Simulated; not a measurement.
# Er7Te2Pt2, a composed functional +U: a self-consistent calculation at fixed positions

Program: an electronic-structure code (development build), plane waves with its own PAW datasets. The cell is a known structure type with other elements put in, then strained and with its atoms displaced. It was generated, and needn't be a real material.

## Input

Lengths are in Å, energies in eV and positions fractional. Keys for the starting density, mixing and convergence are left out.

```yaml
crystal:
  lattice:
    - [0.002978, 4.095066, -0.050916]
    - [8.129117, -2.104184, 4.829809]
    - [7.970733, 2.116092, -4.567442]
  symmetry: { detect: false, time_reversal: true }
  atoms:
    - { symbol: Er, position: [0.323087, 0.81008, 0.147594] }
    - { symbol: Er, position: [0.020161, 0.124287, 0.223646] }
    - { symbol: Er, position: [0.98393, 0.749789, 0.862239] }
    - { symbol: Er, position: [0.529575, 0.740317, 0.601783] }
    - { symbol: Er, position: [0.535862, 0.430903, 0.284589] }
    - { symbol: Er, position: [0.790593, 0.085703, 0.636546] }
    - { symbol: Er, position: [0.780483, 0.348659, 0.912321] }
    - { symbol: Te, position: [0.069608, 0.082312, 0.92127] }
    - { symbol: Te, position: [0.98543, 0.484574, 0.534978] }
    - { symbol: Pt, position: [0.305736, 0.016083, 0.512] }
    - { symbol: Pt, position: [0.301419, 0.496687, 0.044895] }
kpoints:
  mp_grid: { grid: [5, 3, 3], shift: [0.5, 0.5, 0.5] }
magnetization:
  spin_polarized: false
scf:
  occupations: { method: fermi_dirac }
hamiltonian:
  pseudopotentials: { kind: paw }
  xc: { exchange: { pbe: 0.54, rpw86: 0.46 }, correlation: pbe }
  hubbard:
    projectors: all-electron-ortho-atomic
    sites: [{ species: Er, l: f, u: 4.13, j: 0.91 }]
basis:
  ecutwfc: 420
```

## Result

- Free energy: -123938.9848 eV per cell, -11267.1804 eV per atom (its zero depends on the PAW datasets)
- Energy extrapolated to zero smearing: -123938.6283 eV per cell
- Valence electrons: 222
- k-points at the start of the run: 23
- Spin: not polarised

Electrons near each atom are the smooth valence density's integral over a sphere (radii in Å: Er 1.40, Te 1.40, Pt 1.40). The spheres may overlap, only waves up to 11 Å⁻¹ are summed, and the values aren't ionic charges.

| Atom | Electrons |
|---|---|
| Er 1 | 19.98 |
| Er 2 | 20.06 |
| Er 3 | 20.14 |
| Er 4 | 20.04 |
| Er 5 | 20.09 |
| Er 6 | 20.24 |
| Er 7 | 20.06 |
| Te 8 | 14.28 |
| Te 9 | 14.20 |
| Pt 10 | 17.14 |
| Pt 11 | 17.05 |

Eigenvalues of the Hubbard occupation matrices (for one spin):

- Er 1 4f: 0.03 0.96 0.97 0.98 1.00 1.00 1.00
- Er 2 4f: 0.02 0.95 0.96 0.96 1.00 1.00 1.00
- Er 3 4f: 0.03 0.94 0.95 0.97 0.99 0.99 1.00
- Er 4 4f: 0.03 0.95 0.95 0.97 0.99 1.00 1.00
- Er 5 4f: 0.03 0.94 0.94 0.97 1.00 1.00 1.00
- Er 6 4f: 0.03 0.93 0.94 0.97 0.99 0.99 1.00
- Er 7 4f: 0.03 0.95 0.96 0.97 0.99 0.99 1.00

Long-wave Fourier components of the smooth valence density, as its integral over the cell times exp(-iG·r), in electrons:

| h k l | d, Å | Re | Im |
|---|---|---|---|
| 0 1 0 | 8.199 | 5.95 | -1.01 |
| 0 1 1 | 8.046 | -31.7 | 9.69 |
| 0 0 1 | 7.963 | 10.1 | 4.27 |
| 0 2 1 | 4.721 | -10.1 | 0.39 |
| 0 1 -1 | 4.670 | -2.02 | -14.0 |
| 0 1 2 | 4.586 | 12.9 | -15.9 |
| 0 2 0 | 4.099 | 11.8 | -3.31 |
| 0 2 2 | 4.023 | 4.09 | -2.08 |
| 0 0 2 | 3.982 | 12.9 | -20.4 |
| 1 0 1 | 3.970 | -10.9 | 8.48 |
| 1 -1 0 | 3.966 | -3.21 | 10.7 |
| 1 -1 1 | 3.786 | 5.43 | -28.8 |
| 1 0 0 | 3.715 | 13.0 | -4.55 |
| 1 -2 0 | 3.441 | 4.71 | 22.7 |

A later search on this cell and these settings reached a lower state, so the state above isn't the ground state.
